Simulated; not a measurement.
# Sm2H4, PBE with spin-orbit coupling: a self-consistent calculation at fixed positions

Program: an electronic-structure code (development build), plane waves with its own PAW datasets. The cell is strained, with displaced atoms. It was generated, and needn't be a real material.

## Input

Lengths are in Å, energies in eV and positions fractional. Keys for the starting density, mixing and convergence are left out.

```yaml
crystal:
  lattice:
    - [-2.756658, 0.023394, 2.608876]
    - [2.766873, 0.021139, 2.619092]
    - [-0.002254, 5.297714, 0.044533]
  atoms:
    - { symbol: Sm, position: [0.981883, 0.98305, 0.005546], spin: 5, spin_axis: [-0.00043, 0.99996, 0.00841] }
    - { symbol: Sm, position: [0.55879, 0.47144, 0.454524], spin: 5, spin_axis: [-0.00043, 0.99996, 0.00841] }
    - { symbol: H, position: [0.032816, 0.503892, 0.206244] }
    - { symbol: H, position: [0.531791, 0.929946, 0.731593] }
    - { symbol: H, position: [0.985239, 0.519424, 0.767442] }
    - { symbol: H, position: [0.450323, 0.003845, 0.244382] }
kpoints:
  mp_grid: { grid: [5, 5, 4], shift: [0.5, 0.0, 0.5] }
magnetization:
  noncollinear: true
  spin_orbit: true
scf:
  occupations: { method: fermi_dirac }
hamiltonian:
  pseudopotentials: { kind: paw_fr }
  xc: pbe
basis:
  ecutwfc: 420
```

## Result

- Free energy: -16572.5872 eV per cell, -2762.0979 eV per atom (its zero depends on the PAW datasets)
- Energy extrapolated to zero smearing: -16572.4018 eV per cell
- Valence electrons: 36
- k-points at the start of the run: 100
- Spin: spinor wavefunctions
- Total spin moment of the cell: about (-5.6, -6.7, -7.8) μB

Electrons near each atom are the smooth valence density's integral over a sphere (radii in Å: Sm 1.40, H 0.66). The spheres may overlap, only waves up to 11 Å⁻¹ are summed, and the values aren't ionic charges. The spin moments are the program's own, under a smooth weight round each atom that overlaps its neighbours', so an atom can show some of a neighbour's spin and they needn't add up to the total.

| Atom | Electrons | Spin moment (x, y, z), μB |
|---|---|---|
| Sm 1 | 13.80 | -2.43, -2.99, -3.45 |
| Sm 2 | 13.77 | -2.51, -2.97, -3.48 |
| H 3 | 0.72 | -0.16, -0.19, -0.22 |
| H 4 | 0.67 | -0.08, -0.09, -0.11 |
| H 5 | 0.67 | -0.09, -0.11, -0.13 |
| H 6 | 0.71 | -0.15, -0.18, -0.21 |

Long-wave Fourier components of the smooth valence density, as the integral over the cell of the density times exp(-iG·r), in electrons:

| h k l | d, Å | Re | Im |
|---|---|---|---|
| 0 0 1 | 5.297 | 0.80 | -3.98 |
| 0 1 0 | 3.804 | 0.03 | -0.27 |
| 1 0 0 | 3.789 | 0.69 | 4.85 |
| 0 1 1 | 3.107 | 16.3 | 4.55 |
| 1 0 1 | 3.101 | 17.7 | -0.08 |
| 0 1 -1 | 3.073 | 17.8 | 0.38 |
| 1 0 -1 | 3.063 | 16.9 | -4.19 |
| 1 -1 0 | 2.762 | 12.1 | -3.98 |
| 0 0 2 | 2.649 | 11.4 | 3.19 |
| 1 1 0 | 2.614 | 12.1 | 0.04 |
| 1 -1 1 | 2.450 | -0.34 | 1.71 |
| 1 -1 -1 | 2.448 | 2.44 | 5.38 |
| 1 1 1 | 2.360 | -0.19 | 0.63 |
| 1 1 -1 | 2.328 | 0.24 | 4.73 |

This state isn't known to be the ground state. An open f shell has many self-consistent states, and a run often ends in a higher one.
